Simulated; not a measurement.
# F2Ba2O2Pd, LDA with spin-orbit coupling: a self-consistent calculation at fixed positions

Program: an electronic-structure code (development build), plane waves with its own PAW datasets. The cell matches entry 7117865 of the Crystallography Open Database, at 1.011 times its volume per atom.

## Input

Lengths are in Å, energies in eV and positions fractional. Keys for the starting density, mixing and convergence are left out.

```yaml
crystal:
  lattice:
    - [0.0, 4.154869, 0.0]
    - [4.154869, 0.0, 0.0]
    - [2.077435, 2.077435, -7.048514]
  atoms:
    - { symbol: F, position: [0.75, 0.25, 0.5] }
    - { symbol: F, position: [0.25, 0.75, 0.5] }
    - { symbol: Ba, position: [0.3652, 0.3652, 0.2696] }
    - { symbol: Ba, position: [0.6348, 0.6348, 0.7304] }
    - { symbol: O, position: [0.5, 0.0, 0.0] }
    - { symbol: O, position: [0.0, 0.5, 0.0] }
    - { symbol: Pd, position: [0.0, 0.0, 0.0], spin: 1, spin_axis: [0.43329, -0.36823, 0.8226] }
kpoints:
  mp_grid: { grid: [5, 5, 3], shift: [0.5, 0.5, 0.0] }
magnetization:
  noncollinear: true
  spin_orbit: true
scf:
  occupations: { method: cold, width: 0.0133 }
hamiltonian:
  pseudopotentials: { kind: paw_fr }
  xc: lda
basis:
  ecutwfc: 420
```

## Result

- Free energy: -21120.5007 eV per cell, -3017.2144 eV per atom (its zero depends on the PAW datasets)
- Energy extrapolated to zero smearing: -21120.5007 eV per cell
- Valence electrons: 64
- k-points at the start of the run: 38
- Spin: spinor wavefunctions
- Total spin moment of the cell: about (0.2, 0.0, 0.0) μB

Electrons near each atom are the smooth valence density's integral over a sphere (radii in Å: F 0.96, Ba 1.40, O 0.95, Pd 1.40). The spheres may overlap, only waves up to 11 Å⁻¹ are summed, and the values aren't ionic charges. The spin moments are the program's own, under a smooth weight round each atom that overlaps its neighbours', so an atom can show some of a neighbour's spin and they needn't add up to the total.

| Atom | Electrons | Spin moment (x, y, z), μB |
|---|---|---|
| F 1 | 6.68 | 0.00, 0.00, 0.00 |
| F 2 | 6.68 | 0.00, 0.00, 0.00 |
| Ba 3 | 7.39 | 0.00, 0.00, 0.00 |
| Ba 4 | 7.39 | 0.00, 0.00, 0.00 |
| O 5 | 5.58 | 0.03, 0.00, 0.00 |
| O 6 | 5.58 | 0.05, 0.00, 0.00 |
| Pd 7 | 17.38 | 0.09, 0.00, 0.00 |

Long-wave Fourier components of the smooth valence density, as its integral over the cell times exp(-iG·r), in electrons:

| h k l | d, Å | Re | Im |
|---|---|---|---|
| 0 0 1 | 7.048 | 12.5 | 0.00 |
| 0 1 1 | 3.985 | 6.78 | 0.00 |
| 1 0 1 | 3.985 | 6.78 | 0.00 |
| 0 1 0 | 3.985 | 6.78 | 0.00 |
| 1 0 0 | 3.985 | 6.78 | 0.00 |
| 0 0 2 | 3.524 | 25.9 | 0.00 |
| 0 1 2 | 3.113 | 17.9 | 0.00 |
| 1 0 2 | 3.113 | 17.9 | 0.00 |
| 0 1 -1 | 3.113 | 17.9 | 0.00 |
| 1 0 -1 | 3.113 | 17.9 | 0.00 |
| 1 -1 0 | 2.938 | -1.73 | 0.00 |
| 1 1 1 | 2.938 | -1.73 | 0.00 |
| 1 1 2 | 2.712 | 12.0 | 0.00 |
| 1 -1 1 | 2.712 | 12.0 | 0.00 |

This state isn't known to be the ground state.
